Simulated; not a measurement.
# InBeRb2F6, r2SCAN: a self-consistent calculation at fixed positions

Program: an electronic-structure code (development build), plane waves with its own PAW datasets. The cell is a known structure type with other elements put in, at an estimated volume. It was generated, and needn't be a real material.

## Input

Lengths are in Å, energies in eV and positions fractional. Keys for the starting density, mixing and convergence are left out.

```yaml
crystal:
  lattice:
    - [0.0, 4.384932, 4.384932]
    - [4.384932, 0.0, 4.384932]
    - [4.384932, 4.384932, 0.0]
  atoms:
    - { symbol: In, position: [0.0, 0.0, 0.0] }
    - { symbol: Be, position: [0.5, 0.5, 0.5] }
    - { symbol: Rb, position: [0.25, 0.25, 0.25] }
    - { symbol: Rb, position: [0.75, 0.75, 0.75] }
    - { symbol: F, position: [0.228, 0.228, 0.772] }
    - { symbol: F, position: [0.772, 0.772, 0.228] }
    - { symbol: F, position: [0.772, 0.228, 0.228] }
    - { symbol: F, position: [0.228, 0.772, 0.772] }
    - { symbol: F, position: [0.228, 0.772, 0.228] }
    - { symbol: F, position: [0.772, 0.228, 0.772] }
kpoints:
  mp_grid: { grid: [4, 4, 4], shift: [0.0, 0.0, 0.0] }
magnetization:
  spin_polarized: false
scf:
  occupations: { method: fermi_dirac, width: 0.0595 }
  lower_state_search: "off"
hamiltonian:
  pseudopotentials: { kind: paw }
  xc: r2scan
basis:
  ecutwfc: 500
```

## Result

- Free energy: -17126.0048 eV per cell, -1712.6005 eV per atom (its zero depends on the PAW datasets)
- Energy extrapolated to zero smearing: -17125.9890 eV per cell
- Valence electrons: 75
- k-points at the start of the run: 8
- Spin: not polarised

Electrons near each atom are the smooth valence density's integral over a sphere (radii in Å: In 1.40, Be 1.31, Rb 1.40, F 0.96). The spheres may overlap, only waves up to 11 Å⁻¹ are summed, and the values aren't ionic charges.

| Atom | Electrons |
|---|---|
| In 1 | 12.15 |
| Be 2 | 0.93 |
| Rb 3 | 7.45 |
| Rb 4 | 7.45 |
| F 5 | 6.75 |
| F 6 | 6.75 |
| F 7 | 6.75 |
| F 8 | 6.75 |
| F 9 | 6.75 |
| F 10 | 6.75 |

Long-wave Fourier components of the smooth valence density, as its integral over the cell times exp(-iG·r), in electrons:

| h k l | d, Å | Re | Im |
|---|---|---|---|
| 0 0 1 | 5.063 | 14.6 | 0.00 |
| 0 1 0 | 5.063 | 14.6 | 0.00 |
| 1 0 0 | 5.063 | 14.6 | 0.00 |
| 1 1 1 | 5.063 | 14.6 | 0.00 |
| 0 1 1 | 4.385 | 11.6 | 0.00 |
| 1 0 1 | 4.385 | 11.6 | 0.00 |
| 1 1 0 | 4.385 | 11.6 | 0.00 |
| 0 1 -1 | 3.101 | 6.33 | 0.00 |
| 1 0 -1 | 3.101 | 6.33 | 0.00 |
| 1 1 2 | 3.101 | 6.33 | 0.00 |
| 1 2 1 | 3.101 | 6.33 | 0.00 |
| 1 -1 0 | 3.101 | 6.33 | 0.00 |
| 2 1 1 | 3.101 | 6.33 | 0.00 |
| 0 1 2 | 2.644 | 5.26 | 0.00 |

This state isn't known to be the ground state.
